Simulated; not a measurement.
# Ag2Sm2O3, PBE: a self-consistent calculation at fixed positions

Program: an electronic-structure code (development build), plane waves with its own PAW datasets. The cell is a crystal's, with a point defect. It was generated, and needn't be a real material.

## Input

Lengths are in Å, energies in eV and positions fractional. Keys for the starting density, mixing and convergence are left out.

```yaml
crystal:
  lattice:
    - [3.230197, -0.01555, 0.031834]
    - [-1.628565, 2.829373, -0.016624]
    - [0.125082, -0.003204, 12.628556]
  atoms:
    - { symbol: Ag, position: [0.338883, 0.66076, 0.251898] }
    - { symbol: Ag, position: [0.667575, 0.339064, 0.750182] }
    - { symbol: Sm, position: [0.997024, 0.996563, 0.001867] }
    - { symbol: Sm, position: [0.990671, 0.98119, 0.497419] }
    - { symbol: O, position: [0.346081, 0.670613, 0.075482] }
    - { symbol: O, position: [0.661673, 0.334043, 0.578451] }
    - { symbol: O, position: [0.336645, 0.668988, 0.423661] }
kpoints:
  mp_grid: { grid: [6, 6, 2], shift: [0.5, 0.5, 0.5] }
magnetization:
  spin_polarized: false
scf:
  occupations: { method: fermi_dirac }
  lower_state_search: "off"
hamiltonian:
  pseudopotentials: { kind: paw }
  xc: pbe
basis:
  ecutwfc: 420
```

## Result

- Free energy: -33366.8687 eV per cell, -4766.6955 eV per atom (its zero depends on the PAW datasets)
- Energy extrapolated to zero smearing: -33366.2983 eV per cell
- Valence electrons: 88
- k-points at the start of the run: 36
- Spin: not polarised

Electrons near each atom are the smooth valence density's integral over a sphere (radii in Å: Ag 1.40, Sm 1.40, O 0.95). The spheres may overlap, only waves up to 11 Å⁻¹ are summed, and the values aren't ionic charges.

| Atom | Electrons |
|---|---|
| Ag 1 | 17.98 |
| Ag 2 | 17.92 |
| Sm 3 | 14.26 |
| Sm 4 | 14.55 |
| O 5 | 5.83 |
| O 6 | 5.78 |
| O 7 | 5.82 |

Long-wave Fourier components of the smooth valence density, as its integral over the cell times exp(-iG·r), in electrons:

| h k l | d, Å | Re | Im |
|---|---|---|---|
| 0 0 1 | 12.627 | -5.41 | -3.02 |
| 0 0 2 | 6.313 | 2.40 | -4.05 |
| 0 0 3 | 4.209 | -0.04 | -6.07 |
| 0 0 4 | 3.157 | 39.8 | -4.92 |
| 0 1 0 | 2.821 | -2.88 | 4.93 |
| 1 -1 0 | 2.815 | -0.77 | 3.48 |
| 1 0 0 | 2.792 | -3.04 | -2.65 |
| 1 -1 1 | 2.757 | 28.2 | 3.92 |
| 0 1 -1 | 2.754 | -23.1 | 1.70 |
| 0 1 1 | 2.753 | 27.2 | 2.98 |
| 1 -1 -1 | 2.737 | -24.1 | 3.44 |
| 1 0 1 | 2.735 | -23.2 | -1.99 |
| 1 0 -1 | 2.716 | 26.8 | -4.41 |
| 1 -1 2 | 2.587 | 18.6 | 2.82 |

This state isn't known to be the ground state.
